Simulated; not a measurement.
# LiC, r2SCAN: a self-consistent calculation at fixed positions

Program: an electronic-structure code (development build), plane waves with its own PAW datasets. The cell is a known structure type with other elements put in, then strained and with its atoms displaced. It was generated, and needn't be a real material.

## Input

Lengths are in Å, energies in eV and positions fractional. Keys for the starting density, mixing and convergence are left out.

```yaml
crystal:
  lattice:
    - [1.362244, 2.276039, 0.008047]
    - [-1.323371, 2.253596, -0.019192]
    - [0.026603, -0.006284, 2.606676]
  atoms:
    - { symbol: Li, position: [0.006662, 0.008703, 0.000969] }
    - { symbol: C, position: [0.672403, 0.647094, 0.510715] }
kpoints:
  mp_grid: { grid: [8, 8, 7], shift: [0.0, 0.0, 0.5] }
magnetization:
  spin_polarized: false
scf:
  occupations: { method: methfessel_paxton, width: 0.1303 }
  lower_state_search: "off"
hamiltonian:
  pseudopotentials: { kind: paw }
  xc: r2scan
basis:
  ecutwfc: 500
```

## Result

- Free energy: -453.0167 eV per cell, -226.5084 eV per atom (its zero depends on the PAW datasets)
- Energy extrapolated to zero smearing: -453.0166 eV per cell
- Valence electrons: 7
- k-points at the start of the run: 226
- Spin: not polarised

Electrons near each atom are the smooth valence density's integral over a sphere (radii in Å: Li 1.40, C 1.06). The spheres may overlap, only waves up to 11 Å⁻¹ are summed, and the values aren't ionic charges.

| Atom | Electrons |
|---|---|
| Li 1 | 4.32 |
| C 2 | 3.33 |

Long-wave Fourier components of the smooth valence density, as the integral over the cell of the density times exp(-iG·r), in electrons:

| h k l | d, Å | Re | Im |
|---|---|---|---|
| 0 0 1 | 2.606 | -0.10 | 0.12 |
| 1 0 0 | 2.327 | 0.94 | 1.31 |
| 0 1 0 | 2.292 | 0.73 | 1.11 |
| 1 1 0 | 2.265 | 1.00 | -1.51 |
| 1 0 1 | 1.749 | 1.66 | -0.71 |
| 0 1 -1 | 1.739 | 1.83 | -0.57 |
| 1 0 -1 | 1.723 | 1.71 | -0.60 |
| 1 1 -1 | 1.714 | 1.59 | 0.49 |
| 1 1 1 | 1.705 | 1.66 | 0.42 |
| 0 1 1 | 1.704 | 1.70 | -0.60 |
| 1 -1 0 | 1.343 | 1.35 | -0.03 |
| 2 1 0 | 1.326 | 1.34 | -0.14 |
| 1 2 0 | 1.306 | 1.29 | -0.11 |
| 0 0 2 | 1.303 | 1.24 | -0.04 |

This state isn't known to be the ground state.
